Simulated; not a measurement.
# Cs2O4H6, r2SCAN: a self-consistent calculation at fixed positions

Program: an electronic-structure code (development build), plane waves with its own PAW datasets. The cell is strained, with displaced atoms. It was generated, and needn't be a real material.

## Input

Lengths are in Å, energies in eV and positions fractional. Keys for the starting density, mixing and convergence are left out.

```yaml
crystal:
  lattice:
    - [-0.003506, 4.433582, -0.000939]
    - [4.428146, -0.003506, 0.001992]
    - [2.208803, 2.216696, -7.818173]
  atoms:
    - { symbol: Cs, position: [0.853263, 0.12604, 0.752341] }
    - { symbol: Cs, position: [0.136065, 0.881784, 0.249747] }
    - { symbol: O, position: [0.686697, 0.415805, 0.10121] }
    - { symbol: O, position: [0.456316, 0.697678, 0.581974] }
    - { symbol: O, position: [0.295265, 0.556599, 0.90811] }
    - { symbol: O, position: [0.546564, 0.310184, 0.405319] }
    - { symbol: H, position: [0.619674, 0.37958, 0.250462] }
    - { symbol: H, position: [0.39054, 0.614397, 0.747687] }
    - { symbol: H, position: [0.510791, 0.498362, 0.992981] }
    - { symbol: H, position: [0.464313, 0.981117, 0.504395] }
    - { symbol: H, position: [0.014595, 0.496831, 0.005363] }
    - { symbol: H, position: [0.52348, 0.512542, 0.501938] }
kpoints:
  mp_grid: { grid: [4, 4, 3], shift: [0.5, 0.0, 0.0] }
magnetization:
  spin_polarized: false
scf:
  occupations: { method: fermi_dirac, width: 0.0534 }
  lower_state_search: "off"
hamiltonian:
  pseudopotentials: { kind: paw }
  xc: r2scan
basis:
  ecutwfc: 500
```

## Result

- Free energy: -13744.4827 eV per cell, -1145.3736 eV per atom (its zero depends on the PAW datasets)
- Energy extrapolated to zero smearing: -13744.4827 eV per cell
- Valence electrons: 48
- k-points at the start of the run: 24
- Spin: not polarised

Electrons near each atom are the smooth valence density's integral over a sphere (radii in Å: Cs 1.40, O 0.95, H 0.66). The spheres may overlap, only waves up to 11 Å⁻¹ are summed, and the values aren't ionic charges.

| Atom | Electrons |
|---|---|
| Cs 1 | 6.68 |
| Cs 2 | 6.69 |
| O 3 | 5.75 |
| O 4 | 5.81 |
| O 5 | 5.75 |
| O 6 | 5.74 |
| H 7 | 0.85 |
| H 8 | 0.70 |
| H 9 | 0.64 |
| H 10 | 0.63 |
| H 11 | 0.60 |
| H 12 | 0.75 |

Long-wave Fourier components of the smooth valence density, as its integral over the cell times exp(-iG·r), in electrons:

| h k l | d, Å | Re | Im |
|---|---|---|---|
| 0 0 1 | 7.819 | -0.25 | -0.74 |
| 1 0 1 | 4.266 | 7.65 | 0.17 |
| 1 0 0 | 4.265 | -9.91 | 0.10 |
| 0 1 0 | 4.262 | -8.49 | -0.91 |
| 0 1 1 | 4.260 | -7.93 | -0.96 |
| 0 0 2 | 3.909 | 0.54 | 0.26 |
| 1 0 2 | 3.378 | -4.13 | -0.67 |
| 1 0 -1 | 3.377 | 4.70 | -0.66 |
| 0 1 -1 | 3.376 | -2.49 | -1.06 |
| 0 1 2 | 3.373 | -5.74 | 0.40 |
| 1 -1 0 | 3.136 | -0.74 | -0.08 |
| 1 1 1 | 3.131 | 0.16 | 0.42 |
| 1 -1 1 | 2.911 | -17.6 | -0.10 |
| 1 -1 -1 | 2.909 | 15.0 | 0.26 |

This state isn't known to be the ground state.
